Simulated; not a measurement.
# Al2O8P2, a composed functional: a self-consistent calculation at fixed positions

Program: an electronic-structure code (development build), plane waves with its own PAW datasets. The cell is a slab in vacuum. It was generated, and needn't be a real material.

## Input

Lengths are in Å, energies in eV and positions fractional. Keys for the starting density, mixing and convergence are left out.

```yaml
crystal:
  lattice:
    - [4.921294, 0.0, 0.0]
    - [0.148899, -7.039751, 0.0]
    - [0.0, 0.0, 21.67437762]
  atoms:
    - { symbol: Al, position: [0.214508, 0.747428, 0.50623366] }
    - { symbol: Al, position: [0.816417, 0.238872, 0.59531172] }
    - { symbol: O, position: [0.251194, 0.836224, 0.57704061] }
    - { symbol: O, position: [0.76786, 0.341658, 0.52522284] }
    - { symbol: O, position: [0.140816, 0.164171, 0.60783188] }
    - { symbol: O, position: [0.89079, 0.667429, 0.49801631] }
    - { symbol: P, position: [0.309337, 0.016257, 0.39453687] }
    - { symbol: P, position: [0.737146, 0.493287, 0.48501744] }
    - { symbol: O, position: [0.581074, 0.053931, 0.39216812] }
    - { symbol: O, position: [0.435827, 0.553932, 0.49788022] }
    - { symbol: O, position: [0.276411, 0.948026, 0.46519011] }
    - { symbol: O, position: [0.726751, 0.445343, 0.41789369] }
kpoints:
  mp_grid: { grid: [4, 3, 1], shift: [0.5, 0.0, 0.0] }
magnetization:
  spin_polarized: false
scf:
  occupations: { method: gaussian, width: 0.1734 }
  lower_state_search: "off"
hamiltonian:
  pseudopotentials: { kind: paw }
  xc: { exchange: rpbe, correlation: pbe }
efield:
  axis: 3
  dipole_correction: true
  amplitude: 0.044
basis:
  ecutwfc: 420
```

## Result

- Free energy: -7147.5948 eV per cell, -595.6329 eV per atom (its zero depends on the PAW datasets)
- Energy extrapolated to zero smearing: -7147.5103 eV per cell
- Valence electrons: 64
- k-points at the start of the run: 6
- Spin: not polarised

Electrons near each atom are the smooth valence density's integral over a sphere (radii in Å: Al 1.40, O 0.95, P 1.39). The spheres may overlap, only waves up to 11 Å⁻¹ are summed, and the values aren't ionic charges.

| Atom | Electrons |
|---|---|
| Al 1 | 5.09 |
| Al 2 | 3.12 |
| O 3 | 5.49 |
| O 4 | 6.17 |
| O 5 | 5.51 |
| O 6 | 6.06 |
| P 7 | 7.31 |
| P 8 | 11.12 |
| O 9 | 5.94 |
| O 10 | 5.95 |
| O 11 | 5.89 |
| O 12 | 5.79 |

Long-wave Fourier components of the smooth valence density, as its integral over the cell times exp(-iG·r), in electrons:

| h k l | d, Å | Re | Im |
|---|---|---|---|
| 0 0 1 | 21.674 | -57.4 | -2.47 |
| 0 0 2 | 10.837 | 40.6 | 3.94 |
| 0 0 3 | 7.225 | -20.6 | -3.93 |
| 0 1 0 | 7.040 | 0.20 | -0.30 |
| 0 1 1 | 6.695 | 2.67 | -2.15 |
| 0 1 -1 | 6.695 | 1.78 | -0.47 |
| 0 1 2 | 5.904 | -8.62 | 6.14 |
| 0 1 -2 | 5.904 | -7.62 | 4.23 |
| 0 0 4 | 5.419 | 5.02 | 2.75 |
| 0 1 3 | 5.042 | 14.4 | -9.34 |
| 0 1 -3 | 5.042 | 14.0 | -8.78 |
| 1 0 0 | 4.920 | -3.54 | -0.55 |
| 1 0 1 | 4.798 | 8.87 | 6.68 |
| 1 0 -1 | 4.798 | -2.78 | -7.18 |

This state isn't known to be the ground state.
